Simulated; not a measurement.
# N2H12Ga2, a composed functional: a self-consistent calculation at fixed positions

Program: an electronic-structure code (development build), plane waves with its own PAW datasets. The cell is a known structure type with other elements put in, then strained and with its atoms displaced. It was generated, and needn't be a real material.

## Input

Lengths are in Å, energies in eV and positions fractional. Keys for the starting density, mixing and convergence are left out.

```yaml
crystal:
  lattice:
    - [5.799046, -0.032259, -0.020216]
    - [-0.029222, 5.214533, -0.02027]
    - [-0.018684, -0.02068, 5.472816]
  atoms:
    - { symbol: "N", position: [0.019377, 0.252594, 0.333158] }
    - { symbol: "N", position: [0.490227, 0.769596, 0.798402] }
    - { symbol: H, position: [0.984903, 0.442824, 0.353411] }
    - { symbol: H, position: [0.488237, 0.544152, 0.857509] }
    - { symbol: H, position: [0.128307, 0.150058, 0.431178] }
    - { symbol: H, position: [0.355747, 0.847289, 0.884412] }
    - { symbol: H, position: [0.86597, 0.132928, 0.400474] }
    - { symbol: H, position: [0.631595, 0.855527, 0.868747] }
    - { symbol: Ga, position: [0.994779, 0.187443, 0.007409] }
    - { symbol: Ga, position: [0.50466, 0.817829, 0.503168] }
    - { symbol: H, position: [0.009165, 0.948042, 0.940023] }
    - { symbol: H, position: [0.513397, 0.030635, 0.460823] }
    - { symbol: H, position: [0.185961, 0.248613, 0.90943] }
    - { symbol: H, position: [0.323263, 0.728914, 0.379212] }
    - { symbol: H, position: [0.802228, 0.278051, 0.880402] }
    - { symbol: H, position: [0.666982, 0.729681, 0.402904] }
kpoints:
  mp_grid: { grid: [3, 4, 4], shift: [0.5, 0.5, 0.0] }
magnetization:
  spin_polarized: false
scf:
  occupations: { method: fermi_dirac }
  lower_state_search: "off"
hamiltonian:
  pseudopotentials: { kind: paw }
  xc: { exchange: r2scan, correlation: pbe }
basis:
  ecutwfc: 500
```

## Result

- Free energy: -8533.6327 eV per cell, -533.3520 eV per atom (its zero depends on the PAW datasets)
- Energy extrapolated to zero smearing: -8533.6327 eV per cell
- Valence electrons: 48
- k-points at the start of the run: 24
- Spin: not polarised

Electrons near each atom are the smooth valence density's integral over a sphere (radii in Å: N 1.02, H 0.66, Ga 1.40). The spheres may overlap, only waves up to 11 Å⁻¹ are summed, and the values aren't ionic charges.

| Atom | Electrons |
|---|---|
| N 1 | 5.55 |
| N 2 | 5.66 |
| H 3 | 0.93 |
| H 4 | 0.65 |
| H 5 | 1.00 |
| H 6 | 0.99 |
| H 7 | 0.75 |
| H 8 | 0.99 |
| Ga 9 | 13.75 |
| Ga 10 | 14.64 |
| H 11 | 0.87 |
| H 12 | 1.06 |
| H 13 | 0.90 |
| H 14 | 0.85 |
| H 15 | 0.79 |
| H 16 | 0.99 |

Long-wave Fourier components of the smooth valence density, as its integral over the cell times exp(-iG·r), in electrons:

| h k l | d, Å | Re | Im |
|---|---|---|---|
| 1 0 0 | 5.799 | -0.23 | -0.12 |
| 0 0 1 | 5.473 | -1.15 | 0.43 |
| 0 1 0 | 5.214 | 11.2 | -0.06 |
| 1 0 -1 | 3.994 | 18.4 | 8.41 |
| 1 0 1 | 3.966 | 17.9 | -8.69 |
| 1 -1 0 | 3.899 | -0.68 | 29.7 |
| 1 1 0 | 3.856 | -0.90 | -29.3 |
| 0 1 -1 | 3.790 | 7.01 | -16.5 |
| 0 1 1 | 3.761 | -7.54 | -15.1 |
| 1 -1 1 | 3.177 | 8.00 | -1.70 |
| 1 -1 -1 | 3.174 | 7.69 | -0.52 |
| 1 1 -1 | 3.167 | 9.41 | 0.28 |
| 1 1 1 | 3.137 | 9.61 | 1.23 |
| 2 0 0 | 2.899 | 24.7 | -0.54 |

This state isn't known to be the ground state.
